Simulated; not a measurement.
# O4IPrBi2, r2SCAN +U: a self-consistent calculation at fixed positions

Program: an electronic-structure code (development build), plane waves with its own PAW datasets. The cell is a slab in vacuum. It was generated, and needn't be a real material.

## Input

Lengths are in Å, energies in eV and positions fractional. Keys for the starting density, mixing and convergence are left out.

```yaml
crystal:
  lattice:
    - [4.004013, 0.0, 0.0]
    - [-0.081919, 10.0035, 0.0]
    - [0.0, 0.0, 13.983303]
  atoms:
    - { symbol: O, position: [0.982917, 0.85563, 0.077263] }
    - { symbol: O, position: [0.499846, 0.840182, 0.203049] }
    - { symbol: O, position: [0.004146, 0.136907, 0.066011] }
    - { symbol: O, position: [0.512218, 0.132046, 0.214308] }
    - { symbol: I, position: [0.005045, 0.476093, 0.214084] }
    - { symbol: Pr, position: [0.974458, 0.965709, 0.200147] }
    - { symbol: Bi, position: [0.498579, 0.730055, 0.067951] }
    - { symbol: Bi, position: [0.451853, 0.274812, 0.059509] }
kpoints:
  mp_grid: { grid: [5, 2, 1], shift: [0.5, 0.0, 0.0] }
magnetization:
  spin_polarized: true
scf:
  occupations: { method: fermi_dirac }
hamiltonian:
  pseudopotentials: { kind: paw }
  xc: r2scan
  hubbard:
    projectors: all-electron-ortho-atomic
    sites: [{ species: Pr, l: f, u_eff: 5.53 }]
basis:
  ecutwfc: 500
```

## Result

- Free energy: -41571.6212 eV per cell, -5196.4527 eV per atom (its zero depends on the PAW datasets)
- Energy extrapolated to zero smearing: -41571.6126 eV per cell
- Valence electrons: 84
- k-points at the start of the run: 6
- Spin: collinear
- Total spin moment of the cell: about 2.0 μB

Electrons near each atom are the smooth valence density's integral over a sphere (radii in Å: O 0.95, I 1.40, Pr 1.40, Bi 1.40). The spheres may overlap, only waves up to 11 Å⁻¹ are summed, and the values aren't ionic charges. The spin moments are the program's own, from other spheres that don't overlap.

| Atom | Electrons | Spin moment, μB |
|---|---|---|
| O 1 | 5.69 | -0.01 |
| O 2 | 5.66 | -0.01 |
| O 3 | 5.50 | -0.01 |
| O 4 | 5.47 | -0.03 |
| I 5 | 15.01 | 0.00 |
| Pr 6 | 10.51 | 1.82 |
| Bi 7 | 12.56 | 0.00 |
| Bi 8 | 12.49 | 0.00 |

Eigenvalues of the Hubbard occupation matrices (spin up; spin down):

- Pr 6 4f: 0.01 0.01 0.01 0.01 0.03 0.99 1.00; 0.00 0.01 0.01 0.01 0.01 0.01 0.02

Long-wave Fourier components of the smooth valence density, as the integral over the cell of the density times exp(-iG·r), in electrons:

| h k l | d, Å | Re | Im |
|---|---|---|---|
| 0 0 1 | 13.983 | 47.7 | -56.0 |
| 0 1 0 | 10.004 | 6.43 | 0.75 |
| 0 1 1 | 8.136 | 6.58 | -3.44 |
| 0 1 -1 | 8.136 | 3.74 | 4.29 |
| 0 0 2 | 6.992 | -7.58 | -46.4 |
| 0 1 2 | 5.731 | 3.91 | -7.17 |
| 0 1 -2 | 5.731 | -1.26 | 4.76 |
| 0 2 0 | 5.002 | -5.35 | 7.74 |
| 0 2 1 | 4.710 | -9.56 | -5.41 |
| 0 2 -1 | 4.710 | -23.6 | 10.7 |
| 0 0 3 | 4.661 | -12.9 | -7.47 |
| 0 1 3 | 4.225 | -0.85 | -7.84 |
| 0 1 -3 | 4.225 | -4.17 | 0.64 |
| 0 2 2 | 4.068 | -24.2 | 2.26 |

This state isn't known to be the ground state. An open f shell has many self-consistent states, and a run often ends in a higher one.
